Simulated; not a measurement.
# NaBiF3, a composed functional: a self-consistent calculation at fixed positions

Program: an electronic-structure code (development build), plane waves with its own PAW datasets. The cell is a known structure type with other elements put in, then strained and with its atoms displaced. It was generated, and needn't be a real material.

## Input

Lengths are in Å, energies in eV and positions fractional. Keys for the starting density, mixing and convergence are left out.

```yaml
crystal:
  lattice:
    - [4.007368, 0.007573, -0.066847]
    - [0.007573, 3.975765, 0.022557]
    - [-0.066847, 0.022557, 3.934747]
  atoms:
    - { symbol: Na, position: [0.497154, 0.484716, 0.494701] }
    - { symbol: Bi, position: [0.985509, 0.056333, 0.042402] }
    - { symbol: F, position: [0.543241, 0.978601, 0.015304] }
    - { symbol: F, position: [0.977666, 0.521875, 0.971591] }
    - { symbol: F, position: [0.016704, 0.011241, 0.538924] }
kpoints:
  mp_grid: { grid: [5, 5, 5], shift: [0.0, 0.0, 0.0] }
magnetization:
  spin_polarized: false
scf:
  occupations: { method: tetrahedron }
  lower_state_search: "off"
hamiltonian:
  pseudopotentials: { kind: paw }
  xc:
    exchange: { pbe: { weight: 1.0, kappa: 1.01, mu: 0.1837 } }
    correlation: lyp
basis:
  ecutwfc: 420
```

## Result

- Free energy: -16219.4525 eV per cell, -3243.8905 eV per atom (its zero depends on the PAW datasets)
- Valence electrons: 45
- k-points at the start of the run: 63
- Spin: not polarised

Electrons near each atom are the smooth valence density's integral over a sphere (radii in Å: Na 1.40, Bi 1.40, F 0.96). The spheres may overlap, only waves up to 11 Å⁻¹ are summed, and the values aren't ionic charges.

| Atom | Electrons |
|---|---|
| Na 1 | 8.40 |
| Bi 2 | 14.07 |
| F 3 | 6.94 |
| F 4 | 6.92 |
| F 5 | 6.92 |

Long-wave Fourier components of the smooth valence density, as its integral over the cell times exp(-iG·r), in electrons:

| h k l | d, Å | Re | Im |
|---|---|---|---|
| 1 0 0 | 4.006 | 8.85 | 2.55 |
| 0 1 0 | 3.975 | 8.10 | -2.95 |
| 0 0 1 | 3.933 | 8.37 | -0.94 |
| 1 0 -1 | 2.855 | 8.35 | 2.44 |
| 1 1 0 | 2.828 | 8.25 | -1.47 |
| 1 -1 0 | 2.816 | 8.50 | 3.03 |
| 0 1 1 | 2.812 | 7.36 | -1.83 |
| 0 1 -1 | 2.780 | 8.66 | 1.72 |
| 1 0 1 | 2.760 | 8.64 | 4.28 |
| 1 -1 -1 | 2.325 | -14.9 | 4.38 |
| 1 1 -1 | 2.313 | -13.8 | 0.20 |
| 1 1 1 | 2.279 | -14.0 | -1.63 |
| 1 -1 1 | 2.256 | -12.7 | 2.59 |
| 2 0 0 | 2.003 | 21.1 | -0.90 |

This state isn't known to be the ground state.
